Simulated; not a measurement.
# EuO3Ti, PBE0: a self-consistent calculation at fixed positions

Program: an electronic-structure code (development build), plane waves with its own PAW datasets. The cell is a known structure type with other elements put in, at an estimated volume. It was generated, and needn't be a real material.

## Input

Lengths are in Å, energies in eV and positions fractional. Keys for the starting density, mixing and convergence are left out.

```yaml
crystal:
  lattice:
    - [3.81759035, 0.0, 0.0]
    - [0.0, 3.81759035, 0.0]
    - [0.0, 0.0, 3.81759035]
  atoms:
    - { symbol: Eu, position: [0.5, 0.5, 0.5], spin: 7.0 }
    - { symbol: O, position: [0.5, 0.0, 0.0] }
    - { symbol: O, position: [0.0, 0.5, 0.0] }
    - { symbol: O, position: [0.0, 0.0, 0.5] }
    - { symbol: Ti, position: [0.0, 0.0, 0.0], spin: 1.0 }
kpoints:
  mp_grid: { grid: [5, 5, 5], shift: [0, 0, 0] }
magnetization:
  spin_polarized: true
scf:
  occupations: { method: fermi_dirac }
hamiltonian:
  pseudopotentials: { kind: paw }
  xc: pbe0
basis:
  ecutwfc: 420
```

## Result

- Free energy: -12976.8753 eV per cell, -2595.3751 eV per atom (its zero depends on the PAW datasets)
- Energy extrapolated to zero smearing: -12976.8749 eV per cell
- Valence electrons: 47
- k-points at the start of the run: 10
- Spin: collinear
- Total spin moment of the cell: about 7.0 μB

Electrons near each atom are the smooth valence density's integral over a sphere (radii in Å: Eu 1.40, O 0.95, Ti 1.40). The spheres may overlap, only waves up to 11 Å⁻¹ are summed, and the values aren't ionic charges. The spin moments are the program's own, from other spheres that don't overlap.

| Atom | Electrons | Spin moment, μB |
|---|---|---|
| Eu 1 | 14.87 | 6.79 |
| O 2 | 5.84 | -0.01 |
| O 3 | 5.84 | -0.01 |
| O 4 | 5.84 | -0.01 |
| Ti 5 | 12.47 | 0.05 |

Long-wave Fourier components of the smooth valence density, as its integral over the cell times exp(-iG·r), in electrons:

| h k l | d, Å | Re | Im |
|---|---|---|---|
| 0 0 1 | 3.818 | 1.77 | 0.00 |
| 0 1 0 | 3.818 | 1.77 | 0.00 |
| 1 0 0 | 3.818 | 1.77 | 0.00 |
| 0 1 1 | 2.699 | 11.2 | 0.00 |
| 0 1 -1 | 2.699 | 11.2 | 0.00 |
| 1 0 1 | 2.699 | 11.2 | 0.00 |
| 1 0 -1 | 2.699 | 11.2 | 0.00 |
| 1 1 0 | 2.699 | 11.2 | 0.00 |
| 1 -1 0 | 2.699 | 11.2 | 0.00 |
| 1 1 1 | 2.204 | -12.1 | 0.00 |
| 1 1 -1 | 2.204 | -12.1 | 0.00 |
| 1 -1 1 | 2.204 | -12.1 | 0.00 |
| 1 -1 -1 | 2.204 | -12.1 | 0.00 |
| 0 0 2 | 1.909 | 18.6 | 0.00 |

This state isn't known to be the ground state. A hybrid can settle in a wrong state on a partly filled d or f shell, so these values are doubtful.
